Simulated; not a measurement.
# Te6Zn6, r2SCAN: a self-consistent calculation at fixed positions

Program: an electronic-structure code (development build), plane waves with its own PAW datasets. The cell is a slab in vacuum. It was generated, and needn't be a real material.

## Input

Lengths are in Å, energies in eV and positions fractional. Keys for the starting density, mixing and convergence are left out.

```yaml
crystal:
  lattice:
    - [4.476445, 0.0, 0.0]
    - [1.966043, 3.769568, 0.0]
    - [0.0, 0.0, 35.07838125]
  atoms:
    - { symbol: Te, position: [0.132189, 0.108309, 0.24231449] }
    - { symbol: Te, position: [0.808233, 0.735919, 0.34043695] }
    - { symbol: Te, position: [0.482815, 0.351398, 0.43976103] }
    - { symbol: Te, position: [0.211457, 0.913752, 0.53344213] }
    - { symbol: Te, position: [0.870749, 0.531148, 0.63353326] }
    - { symbol: Te, position: [0.563961, 0.17727, 0.73254204] }
    - { symbol: Zn, position: [0.790168, 0.732326, 0.26523443] }
    - { symbol: Zn, position: [0.479482, 0.354505, 0.36397118] }
    - { symbol: Zn, position: [0.168478, 0.941691, 0.4624212] }
    - { symbol: Zn, position: [0.871271, 0.609897, 0.55906103] }
    - { symbol: Zn, position: [0.5726, 0.189836, 0.65706504] }
    - { symbol: Zn, position: [0.233606, 0.832274, 0.75768551] }
kpoints:
  mp_grid: { grid: [5, 5, 1], shift: [0.5, 0.5, 0.0] }
magnetization:
  spin_polarized: false
scf:
  occupations: { method: gaussian, width: 0.0769 }
  lower_state_search: "off"
hamiltonian:
  pseudopotentials: { kind: paw }
  xc: r2scan
efield:
  axis: 3
  dipole_correction: true
basis:
  ecutwfc: 500
```

## Result

- Free energy: -61926.7152 eV per cell, -5160.5596 eV per atom (its zero depends on the PAW datasets)
- Energy extrapolated to zero smearing: -61926.7041 eV per cell
- Valence electrons: 168
- k-points at the start of the run: 13
- Spin: not polarised

Electrons near each atom are the smooth valence density's integral over a sphere (radii in Å: Te 1.40, Zn 1.40). The spheres may overlap, only waves up to 11 Å⁻¹ are summed, and the values aren't ionic charges.

| Atom | Electrons |
|---|---|
| Te 1 | 14.12 |
| Te 2 | 14.20 |
| Te 3 | 14.24 |
| Te 4 | 14.24 |
| Te 5 | 14.23 |
| Te 6 | 14.18 |
| Zn 7 | 11.21 |
| Zn 8 | 11.21 |
| Zn 9 | 11.36 |
| Zn 10 | 11.17 |
| Zn 11 | 11.23 |
| Zn 12 | 11.05 |

Long-wave Fourier components of the smooth valence density, as its integral over the cell times exp(-iG·r), in electrons:

| h k l | d, Å | Re | Im |
|---|---|---|---|
| 0 0 1 | 35.078 | -88.3 | -1.70 |
| 0 0 2 | 17.539 | -23.9 | -0.33 |
| 0 0 3 | 11.693 | 20.3 | 0.97 |
| 0 0 4 | 8.770 | 25.2 | 1.32 |
| 0 0 5 | 7.016 | -5.07 | -1.04 |
| 0 0 6 | 5.846 | -20.8 | -0.50 |
| 0 0 7 | 5.011 | -12.1 | -1.73 |
| 0 0 8 | 4.385 | 26.1 | 2.51 |
| 1 0 0 | 3.969 | -2.86 | 4.00 |
| 1 0 1 | 3.944 | 3.53 | -12.5 |
| 1 0 -1 | 3.944 | 0.53 | 9.80 |
| 0 0 9 | 3.898 | 34.6 | 4.27 |
| 1 0 2 | 3.871 | 12.2 | -30.4 |
| 1 0 -2 | 3.871 | -3.06 | -1.04 |

This state isn't known to be the ground state.
